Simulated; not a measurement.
# Ga3Mg3La3, PBE: a self-consistent calculation at fixed positions

Program: an electronic-structure code (development build), plane waves with its own PAW datasets. The cell is strained, with displaced atoms. It was generated, and needn't be a real material.

## Input

Lengths are in Å, energies in eV and positions fractional. Keys for the starting density, mixing and convergence are left out.

```yaml
crystal:
  lattice:
    - [7.749022, 0.076034, 0.057473]
    - [-3.808663, 6.558206, -0.07614]
    - [0.034747, -0.033093, 4.671547]
  atoms:
    - { symbol: Ga, position: [0.313881, 0.686807, 0.444475] }
    - { symbol: Ga, position: [0.65957, 0.323757, 0.459771] }
    - { symbol: Ga, position: [0.005851, 0.977719, 0.968912] }
    - { symbol: Mg, position: [0.26207, 0.987508, 0.517751] }
    - { symbol: Mg, position: [0.742794, 0.728699, 0.431935] }
    - { symbol: Mg, position: [0.033201, 0.238707, 0.532684] }
    - { symbol: La, position: [0.557984, 0.985058, 0.99637] }
    - { symbol: La, position: [0.424017, 0.469674, 0.988474] }
    - { symbol: La, position: [0.009903, 0.546108, 0.960886] }
kpoints:
  mp_grid: { grid: [3, 3, 4], shift: [0.0, 0.5, 0.0] }
magnetization:
  spin_polarized: false
scf:
  occupations: { method: cold, width: 0.0716 }
  lower_state_search: "off"
hamiltonian:
  pseudopotentials: { kind: paw }
  xc: pbe
basis:
  ecutwfc: 420
```

## Result

- Free energy: -35873.7402 eV per cell, -3985.9711 eV per atom (its zero depends on the PAW datasets)
- Energy extrapolated to zero smearing: -35873.7395 eV per cell
- Valence electrons: 102
- k-points at the start of the run: 19
- Spin: not polarised

Electrons near each atom are the smooth valence density's integral over a sphere (radii in Å: Ga 1.40, Mg 1.40, La 1.40). The spheres may overlap, only waves up to 11 Å⁻¹ are summed, and the values aren't ionic charges.

| Atom | Electrons |
|---|---|
| Ga 1 | 12.17 |
| Ga 2 | 11.95 |
| Ga 3 | 11.88 |
| Mg 4 | 8.99 |
| Mg 5 | 8.90 |
| Mg 6 | 8.90 |
| La 7 | 8.22 |
| La 8 | 8.22 |
| La 9 | 8.23 |

Long-wave Fourier components of the smooth valence density, as its integral over the cell times exp(-iG·r), in electrons:

| h k l | d, Å | Re | Im |
|---|---|---|---|
| 1 0 0 | 6.739 | 1.41 | -4.71 |
| 1 -1 0 | 6.623 | -0.52 | -0.52 |
| 0 1 0 | 6.595 | 2.14 | 4.31 |
| 0 0 1 | 4.671 | -13.9 | -2.93 |
| 2 -1 0 | 3.874 | 20.7 | 9.46 |
| 1 1 0 | 3.857 | 15.8 | -8.00 |
| 1 -1 1 | 3.854 | 8.63 | 5.41 |
| 1 0 1 | 3.849 | 11.5 | 8.80 |
| 0 1 -1 | 3.838 | 0.53 | -1.90 |
| 1 0 -1 | 3.829 | 4.13 | -5.90 |
| 1 -2 0 | 3.791 | 13.2 | -7.59 |
| 0 1 1 | 3.786 | 10.8 | 6.71 |
| 1 -1 -1 | 3.781 | 8.90 | 1.85 |
| 2 0 0 | 3.369 | 1.83 | -4.97 |

This state isn't known to be the ground state.
